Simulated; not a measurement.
# O2Sb4Ba4Mn4, PBE: a self-consistent calculation at fixed positions

Program: an electronic-structure code (development build), plane waves with its own PAW datasets. The cell is strained, with displaced atoms. It was generated, and needn't be a real material.

## Input

Lengths are in Å, energies in eV and positions fractional. Keys for the starting density, mixing and convergence are left out.

```yaml
crystal:
  lattice:
    - [4.727621, -0.043352, 0.03646]
    - [-2.401354, 4.094016, -0.012231]
    - [0.155131, 0.029474, 20.49637]
  atoms:
    - { symbol: O, position: [0.337699, 0.650956, 0.743341], spin: 0.0 }
    - { symbol: O, position: [0.714621, 0.338914, 0.259204], spin: 0.0 }
    - { symbol: Sb, position: [0.324087, 0.666709, 0.371752], spin: 0.0 }
    - { symbol: Sb, position: [0.707303, 0.349474, 0.884923], spin: 0.0 }
    - { symbol: Sb, position: [0.362788, 0.730756, 0.099367], spin: 0.0 }
    - { symbol: Sb, position: [0.709605, 0.395516, 0.611387], spin: 0.0 }
    - { symbol: Ba, position: [0.008497, 0.985857, 0.251184], spin: 0.0 }
    - { symbol: Ba, position: [0.963794, 0.003752, 0.753106], spin: 0.0 }
    - { symbol: Ba, position: [0.020703, 0.000833, 0.000204], spin: 0.0 }
    - { symbol: Ba, position: [0.957197, 0.970174, 0.498934], spin: 0.0 }
    - { symbol: Mn, position: [0.316498, 0.647572, 0.644198], spin: 4.5 }
    - { symbol: Mn, position: [0.637162, 0.326373, 0.143212], spin: 4.5 }
    - { symbol: Mn, position: [0.310341, 0.646825, 0.849301], spin: -4.5 }
    - { symbol: Mn, position: [0.693116, 0.296248, 0.347791], spin: -4.5 }
kpoints:
  mp_grid: { grid: [5, 5, 1], shift: [0.0, 0.5, 0.5] }
magnetization:
  spin_polarized: true
scf:
  occupations: { method: fermi_dirac }
hamiltonian:
  pseudopotentials: { kind: paw }
  xc: pbe
basis:
  ecutwfc: 420
```

## Result

- Free energy: -66473.6040 eV per cell, -4748.1146 eV per atom (its zero depends on the PAW datasets)
- Energy extrapolated to zero smearing: -66473.5423 eV per cell
- Valence electrons: 172
- k-points at the start of the run: 13
- Spin: collinear
- Total spin moment of the cell: about 0.0 μB

Electrons near each atom are the smooth valence density's integral over a sphere (radii in Å: O 0.95, Sb 1.40, Ba 1.40, Mn 1.40). The spheres may overlap, only waves up to 11 Å⁻¹ are summed, and the values aren't ionic charges. The spin moments are the program's own, from other spheres that don't overlap.

| Atom | Electrons | Spin moment, μB |
|---|---|---|
| O 1 | 5.61 | 0.02 |
| O 2 | 5.65 | -0.08 |
| Sb 3 | 13.25 | 0.01 |
| Sb 4 | 13.24 | -0.01 |
| Sb 5 | 13.24 | 0.00 |
| Sb 6 | 13.25 | 0.00 |
| Ba 7 | 7.40 | -0.01 |
| Ba 8 | 7.40 | -0.01 |
| Ba 9 | 7.37 | -0.01 |
| Ba 10 | 7.34 | 0.00 |
| Mn 11 | 14.14 | 3.57 |
| Mn 12 | 13.92 | 3.93 |
| Mn 13 | 14.06 | -3.72 |
| Mn 14 | 14.56 | -3.15 |

Long-wave Fourier components of the smooth valence density, as its integral over the cell times exp(-iG·r), in electrons:

| h k l | d, Å | Re | Im |
|---|---|---|---|
| 0 0 1 | 20.494 | 1.24 | -0.10 |
| 0 0 2 | 10.247 | -19.8 | 0.81 |
| 0 0 3 | 6.832 | 6.96 | 0.88 |
| 0 0 4 | 5.124 | -52.0 | -14.7 |
| 1 -1 0 | 4.121 | -35.8 | 2.45 |
| 0 0 5 | 4.099 | -6.76 | -0.76 |
| 0 1 0 | 4.072 | -30.2 | 3.00 |
| 1 0 0 | 4.056 | -22.2 | 3.63 |
| 1 -1 1 | 4.049 | -18.6 | 1.90 |
| 1 -1 -1 | 4.031 | 17.3 | -7.27 |
| 0 1 1 | 3.996 | -13.6 | -10.4 |
| 0 1 -1 | 3.991 | 21.2 | 9.30 |
| 1 0 1 | 3.990 | 11.9 | 1.53 |
| 1 0 -1 | 3.967 | -20.0 | -7.22 |

This state isn't known to be the ground state.
